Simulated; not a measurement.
# NaScO2, a composed functional: a self-consistent calculation at fixed positions

Program: an electronic-structure code (development build), plane waves with its own PAW datasets. The cell matches entry 1537430 of the Crystallography Open Database, at 1.011 times its volume per atom.

## Input

Lengths are in Å, energies in eV and positions fractional. Keys for the starting density, mixing and convergence are left out.

```yaml
crystal:
  lattice:
    - [3.17779, 0.0, 0.0]
    - [-1.588895, 2.75205, 0.0]
    - [0.0, -1.834697, 5.443525]
  atoms:
    - { symbol: Na, position: [0.5, 0.0, 0.5] }
    - { symbol: Sc, position: [0.0, 0.0, 0.0] }
    - { symbol: O, position: [0.262, 0.524, 0.786] }
    - { symbol: O, position: [0.738, 0.476, 0.214] }
kpoints:
  mp_grid: { grid: [5, 5, 2], shift: [0, 0, 0] }
magnetization:
  spin_polarized: false
scf:
  occupations: { method: fermi_dirac }
hamiltonian:
  pseudopotentials: { kind: paw }
  xc:
    exchange: pbe
    correlation: pbe
    exx: { coeff: 0.185, omega: 0.19 }
basis:
  ecutwfc: 420
```

## Result

The hybrid ran on the mesh above. Its free energy and density were then corrected to a 7×7×4 mesh, by adding the change that a PBE run showed between the two meshes.

- Free energy: -4763.5920 eV per cell, -1190.8980 eV per atom (its zero depends on the PAW datasets)
- Valence electrons: 32
- k-points at the start of the run: 18
- Spin: not polarised

Electrons near each atom are the smooth valence density's integral over a sphere (radii in Å: Na 1.40, Sc 1.40, O 0.95). The spheres may overlap, only waves up to 11 Å⁻¹ are summed, and the values aren't ionic charges.

| Atom | Electrons |
|---|---|
| Na 1 | 8.47 |
| Sc 2 | 9.85 |
| O 3 | 5.72 |
| O 4 | 5.72 |

Long-wave Fourier components of the smooth valence density, as its integral over the cell times exp(-iG·r), in electrons:

| h k l | d, Å | Re | Im |
|---|---|---|---|
| 0 0 1 | 5.444 | 3.41 | 0.00 |
| 0 0 2 | 2.722 | 4.50 | 0.00 |
| 1 0 0 | 2.714 | -1.34 | 0.00 |
| 1 -1 0 | 2.714 | -1.34 | 0.00 |
| 0 1 -1 | 2.714 | -1.34 | 0.00 |
| 1 0 -1 | 2.608 | 3.64 | 0.00 |
| 1 -1 1 | 2.608 | 3.64 | 0.00 |
| 0 1 0 | 2.608 | 3.64 | 0.00 |
| 1 0 1 | 2.282 | 17.6 | 0.00 |
| 1 -1 -1 | 2.282 | 17.6 | 0.00 |
| 0 1 -2 | 2.282 | 17.6 | 0.00 |
| 1 0 -2 | 2.105 | -3.60 | 0.00 |
| 1 -1 2 | 2.105 | -3.60 | 0.00 |
| 0 1 1 | 2.105 | -3.60 | 0.00 |

This state isn't known to be the ground state.
